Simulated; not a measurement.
# Tb2Cl2O4H4, PBE: a self-consistent calculation at fixed positions

Program: an electronic-structure code (development build), plane waves with its own PAW datasets. The cell matches entry 4315693 of the Crystallography Open Database, at 0.975 times its volume per atom.

## Input

Lengths are in Å, energies in eV and positions fractional. Keys for the starting density, mixing and convergence are left out.

```yaml
crystal:
  lattice:
    - [6.099781, 0.0, 0.0]
    - [0.0, 3.677478, 0.0]
    - [-2.288397, 0.0, 6.193649]
  atoms:
    - { symbol: Tb, position: [0.29844, 0.25, 0.1233] }
    - { symbol: Tb, position: [0.70156, 0.75, 0.8767] }
    - { symbol: Cl, position: [0.2416, 0.75, 0.4347] }
    - { symbol: Cl, position: [0.7584, 0.25, 0.5653] }
    - { symbol: O, position: [0.1009, 0.75, 0.9135] }
    - { symbol: O, position: [0.8991, 0.25, 0.0865] }
    - { symbol: H, position: [0.1189, 0.75, 0.773] }
    - { symbol: H, position: [0.8811, 0.25, 0.227] }
    - { symbol: O, position: [0.5619, 0.75, 0.1646] }
    - { symbol: O, position: [0.4381, 0.25, 0.8354] }
    - { symbol: H, position: [0.687, 0.75, 0.3042] }
    - { symbol: H, position: [0.313, 0.25, 0.6958] }
kpoints:
  mp_grid: { grid: [3, 5, 3], shift: [0.0, 0.0, 0.0] }
magnetization:
  spin_polarized: false
scf:
  occupations: { method: fermi_dirac }
  lower_state_search: "off"
hamiltonian:
  pseudopotentials: { kind: paw }
  xc: pbe
basis:
  ecutwfc: 420
```

## Result

- Free energy: -24382.3815 eV per cell, -2031.8651 eV per atom (its zero depends on the PAW datasets)
- Energy extrapolated to zero smearing: -24381.5887 eV per cell
- Valence electrons: 80
- k-points at the start of the run: 15
- Spin: not polarised

Electrons near each atom are the smooth valence density's integral over a sphere (radii in Å: Tb 1.40, Cl 1.28, O 0.95, H 0.66). The spheres may overlap, only waves up to 11 Å⁻¹ are summed, and the values aren't ionic charges.

| Atom | Electrons |
|---|---|
| Tb 1 | 16.82 |
| Tb 2 | 16.82 |
| Cl 3 | 6.25 |
| Cl 4 | 6.25 |
| O 5 | 5.87 |
| O 6 | 5.87 |
| H 7 | 1.04 |
| H 8 | 1.04 |
| O 9 | 5.87 |
| O 10 | 5.87 |
| H 11 | 1.04 |
| H 12 | 1.04 |

Long-wave Fourier components of the smooth valence density, as its integral over the cell times exp(-iG·r), in electrons:

| h k l | d, Å | Re | Im |
|---|---|---|---|
| 0 0 1 | 6.194 | 27.6 | 0.00 |
| 1 0 0 | 5.722 | -9.77 | 0.00 |
| 1 0 -1 | 5.195 | 11.5 | 0.00 |
| 1 0 1 | 3.623 | -16.6 | 0.00 |
| 1 0 -2 | 3.233 | 17.2 | 0.00 |
| 0 1 1 | 3.162 | -10.6 | 0.00 |
| 0 1 -1 | 3.162 | 10.6 | 0.00 |
| 0 0 2 | 3.097 | 3.66 | 0.00 |
| 1 1 0 | 3.094 | -13.5 | 0.00 |
| 1 -1 0 | 3.094 | 13.5 | 0.00 |
| 2 0 -1 | 3.027 | -9.61 | 0.00 |
| 1 1 -1 | 3.002 | -11.9 | 0.00 |
| 1 -1 -1 | 3.002 | 11.9 | 0.00 |
| 2 0 0 | 2.861 | -16.6 | 0.00 |

This state isn't known to be the ground state.
